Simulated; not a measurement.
# Li6Au2, PBE: a self-consistent calculation at fixed positions

Program: an electronic-structure code (development build), plane waves with its own PAW datasets. The cell is strained, with displaced atoms. It was generated, and needn't be a real material.

## Input

Lengths are in Å, energies in eV and positions fractional. Keys for the starting density, mixing and convergence are left out.

```yaml
crystal:
  lattice:
    - [-6.23937, 3.123761, 3.043411]
    - [3.18113, 0.00904, 3.15726]
    - [3.159196, 3.171809, 0.030974]
  atoms:
    - { symbol: Li, position: [0.119007, 0.364723, 0.376492] }
    - { symbol: Li, position: [0.612145, 0.876231, 0.891535] }
    - { symbol: Li, position: [0.382798, 0.099921, 0.126531] }
    - { symbol: Li, position: [0.875504, 0.568072, 0.659938] }
    - { symbol: Li, position: [0.269675, 0.76572, 0.747167] }
    - { symbol: Li, position: [0.752367, 0.243346, 0.24535] }
    - { symbol: Au, position: [0.994607, 0.96676, 0.011037] }
    - { symbol: Au, position: [0.49642, 0.478573, 0.506332] }
kpoints:
  mp_grid: { grid: [3, 5, 5], shift: [0.0, 0.5, 0.5] }
magnetization:
  spin_polarized: false
scf:
  occupations: { method: gaussian, width: 0.0108 }
  lower_state_search: "off"
hamiltonian:
  pseudopotentials: { kind: paw }
  xc: pbe
basis:
  ecutwfc: 420
```

## Result

- Free energy: -27529.9143 eV per cell, -3441.2393 eV per atom (its zero depends on the PAW datasets)
- Energy extrapolated to zero smearing: -27529.9141 eV per cell
- Valence electrons: 56
- k-points at the start of the run: 38
- Spin: not polarised

Electrons near each atom are the smooth valence density's integral over a sphere (radii in Å: Li 1.40, Au 1.40). The spheres may overlap, only waves up to 11 Å⁻¹ are summed, and the values aren't ionic charges.

| Atom | Electrons |
|---|---|
| Li 1 | 2.82 |
| Li 2 | 2.87 |
| Li 3 | 2.85 |
| Li 4 | 2.83 |
| Li 5 | 2.64 |
| Li 6 | 2.63 |
| Au 7 | 17.81 |
| Au 8 | 17.83 |

Long-wave Fourier components of the smooth valence density, as its integral over the cell times exp(-iG·r), in electrons:

| h k l | d, Å | Re | Im |
|---|---|---|---|
| 1 0 0 | 7.168 | -0.46 | 0.22 |
| 1 -1 -1 | 3.824 | -0.57 | -0.24 |
| 0 0 1 | 3.807 | 0.49 | -0.28 |
| 0 1 0 | 3.794 | 0.02 | 0.54 |
| 0 1 1 | 3.662 | 23.7 | 3.25 |
| 1 -1 0 | 3.648 | 21.5 | -3.56 |
| 1 0 -1 | 3.614 | 22.8 | 2.62 |
| 2 0 0 | 3.584 | 23.6 | 2.10 |
| 1 0 1 | 3.157 | 20.6 | -0.29 |
| 2 -1 -1 | 3.144 | 20.5 | -1.79 |
| 1 1 0 | 3.120 | 19.9 | 3.28 |
| 1 1 1 | 2.891 | 0.26 | 0.79 |
| 2 -1 0 | 2.890 | 0.13 | -0.85 |
| 2 0 -1 | 2.850 | 0.92 | 0.73 |

This state isn't known to be the ground state.
